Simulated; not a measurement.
# BiCsF6, PBE: a self-consistent calculation at fixed positions

Program: an electronic-structure code (development build), plane waves with its own PAW datasets. The cell is a known structure type with other elements put in, then strained and with its atoms displaced. It was generated, and needn't be a real material.

## Input

Lengths are in Å, energies in eV and positions fractional. Keys for the starting density, mixing and convergence are left out.

```yaml
crystal:
  lattice:
    - [3.971369, 2.084021, 2.633052]
    - [-4.034298, 2.21553, 2.613994]
    - [0.082425, -4.57624, 2.857757]
  atoms:
    - { symbol: Bi, position: [0.994325, 0.956455, 0.99576] }
    - { symbol: Cs, position: [0.481726, 0.492266, 0.514637] }
    - { symbol: F, position: [0.695573, 0.780118, 0.090535] }
    - { symbol: F, position: [0.095594, 0.73419, 0.765036] }
    - { symbol: F, position: [0.774112, 0.10389, 0.704887] }
    - { symbol: F, position: [0.255124, 0.200354, 0.895901] }
    - { symbol: F, position: [0.897918, 0.266108, 0.202565] }
    - { symbol: F, position: [0.237947, 0.906719, 0.318239] }
kpoints:
  mp_grid: { grid: [4, 4, 4], shift: [0.0, 0.0, 0.0] }
magnetization:
  spin_polarized: false
scf:
  occupations: { method: fermi_dirac }
  lower_state_search: "off"
hamiltonian:
  pseudopotentials: { kind: paw }
  xc: pbe
basis:
  ecutwfc: 420
```

## Result

- Free energy: -22916.1734 eV per cell, -2864.5217 eV per atom (its zero depends on the PAW datasets)
- Energy extrapolated to zero smearing: -22916.1734 eV per cell
- Valence electrons: 66
- k-points at the start of the run: 36
- Spin: not polarised

Electrons near each atom are the smooth valence density's integral over a sphere (radii in Å: Bi 1.40, Cs 1.40, F 0.96). The spheres may overlap, only waves up to 11 Å⁻¹ are summed, and the values aren't ionic charges.

| Atom | Electrons |
|---|---|
| Bi 1 | 14.01 |
| Cs 2 | 6.70 |
| F 3 | 6.80 |
| F 4 | 6.84 |
| F 5 | 6.66 |
| F 6 | 6.78 |
| F 7 | 6.69 |
| F 8 | 6.64 |

Long-wave Fourier components of the smooth valence density, as the integral over the cell of the density times exp(-iG·r), in electrons:

| h k l | d, Å | Re | Im |
|---|---|---|---|
| 0 0 1 | 5.349 | 14.0 | 1.90 |
| 0 1 0 | 5.186 | 17.5 | 2.41 |
| 1 0 0 | 5.114 | 15.0 | -0.43 |
| 1 -1 0 | 4.001 | 11.1 | -0.99 |
| 0 1 -1 | 3.962 | 11.1 | 1.23 |
| 1 0 -1 | 3.851 | 11.2 | 0.84 |
| 1 0 1 | 3.559 | 14.8 | 3.88 |
| 0 1 1 | 3.523 | 12.7 | 1.84 |
| 1 1 0 | 3.364 | 14.1 | 0.26 |
| 1 -1 1 | 3.249 | 15.1 | 1.27 |
| 1 -1 -1 | 3.161 | 11.5 | -0.86 |
| 1 1 -1 | 3.027 | 10.8 | -1.05 |
| 1 1 1 | 2.697 | -20.7 | 0.48 |
| 0 0 2 | 2.675 | -4.38 | -0.53 |

This state isn't known to be the ground state.
